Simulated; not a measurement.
# C4B4Tb2, r2SCAN: a self-consistent calculation at fixed positions

Program: an electronic-structure code (development build), plane waves with its own PAW datasets. The cell is a slab in vacuum. It was generated, and needn't be a real material.

## Input

Lengths are in Å, energies in eV and positions fractional. Keys for the starting density, mixing and convergence are left out.

```yaml
crystal:
  lattice:
    - [3.687262, 0.0, 0.0]
    - [0.149539, 5.492297, 0.0]
    - [0.0, 0.0, 21.70538762]
  atoms:
    - { symbol: C, position: [0.51346, 0.344517, 0.55952473] }
    - { symbol: C, position: [0.515958, 0.840069, 0.60482925] }
    - { symbol: C, position: [0.507626, 0.663771, 0.47772446] }
    - { symbol: C, position: [0.508418, 0.168585, 0.43417946] }
    - { symbol: B, position: [0.510848, 0.145767, 0.60839216] }
    - { symbol: B, position: [0.515806, 0.649308, 0.55275894] }
    - { symbol: B, position: [0.506351, 0.863561, 0.42714856] }
    - { symbol: B, position: [0.501635, 0.368924, 0.4841682] }
    - { symbol: Tb, position: [0.000108, 0.000717, 0.51823937] }
    - { symbol: Tb, position: [0.00504, 0.502567, 0.39160784] }
kpoints:
  mp_grid: { grid: [5, 4, 1], shift: [0.0, 0.5, 0.0] }
magnetization:
  spin_polarized: false
scf:
  occupations: { method: fermi_dirac }
hamiltonian:
  pseudopotentials: { kind: paw }
  xc: r2scan
efield:
  axis: 3
  dipole_correction: true
basis:
  ecutwfc: 500
```

## Result

- Free energy: -21532.4044 eV per cell, -2153.2404 eV per atom (its zero depends on the PAW datasets)
- Energy extrapolated to zero smearing: -21532.2807 eV per cell
- Valence electrons: 66
- k-points at the start of the run: 10
- Spin: not polarised

Electrons near each atom are the smooth valence density's integral over a sphere (radii in Å: C 1.06, B 1.15, Tb 1.40). The spheres may overlap, only waves up to 11 Å⁻¹ are summed, and the values aren't ionic charges.

| Atom | Electrons |
|---|---|
| C 1 | 4.11 |
| C 2 | 3.76 |
| C 3 | 4.22 |
| C 4 | 3.91 |
| B 5 | 2.97 |
| B 6 | 3.47 |
| B 7 | 3.12 |
| B 8 | 3.61 |
| Tb 9 | 16.80 |
| Tb 10 | 16.74 |

Long-wave Fourier components of the smooth valence density, as its integral over the cell times exp(-iG·r), in electrons:

| h k l | d, Å | Re | Im |
|---|---|---|---|
| 0 0 1 | 21.705 | -58.3 | -6.65 |
| 0 0 2 | 10.853 | 38.8 | 9.45 |
| 0 0 3 | 7.235 | -16.2 | -6.74 |
| 0 1 0 | 5.492 | -0.01 | 0.48 |
| 0 0 4 | 5.426 | -0.57 | -0.26 |
| 0 1 1 | 5.324 | -2.80 | 11.1 |
| 0 1 -1 | 5.324 | -2.27 | -11.6 |
| 0 1 2 | 4.901 | 9.19 | -17.8 |
| 0 1 -2 | 4.901 | 8.41 | 17.3 |
| 0 1 3 | 4.375 | -15.8 | 16.7 |
| 0 1 -3 | 4.375 | -15.2 | -15.6 |
| 0 0 5 | 4.341 | 6.93 | 8.39 |
| 0 1 4 | 3.860 | 19.0 | -9.32 |
| 0 1 -4 | 3.860 | 19.3 | 8.65 |

This state isn't known to be the ground state.
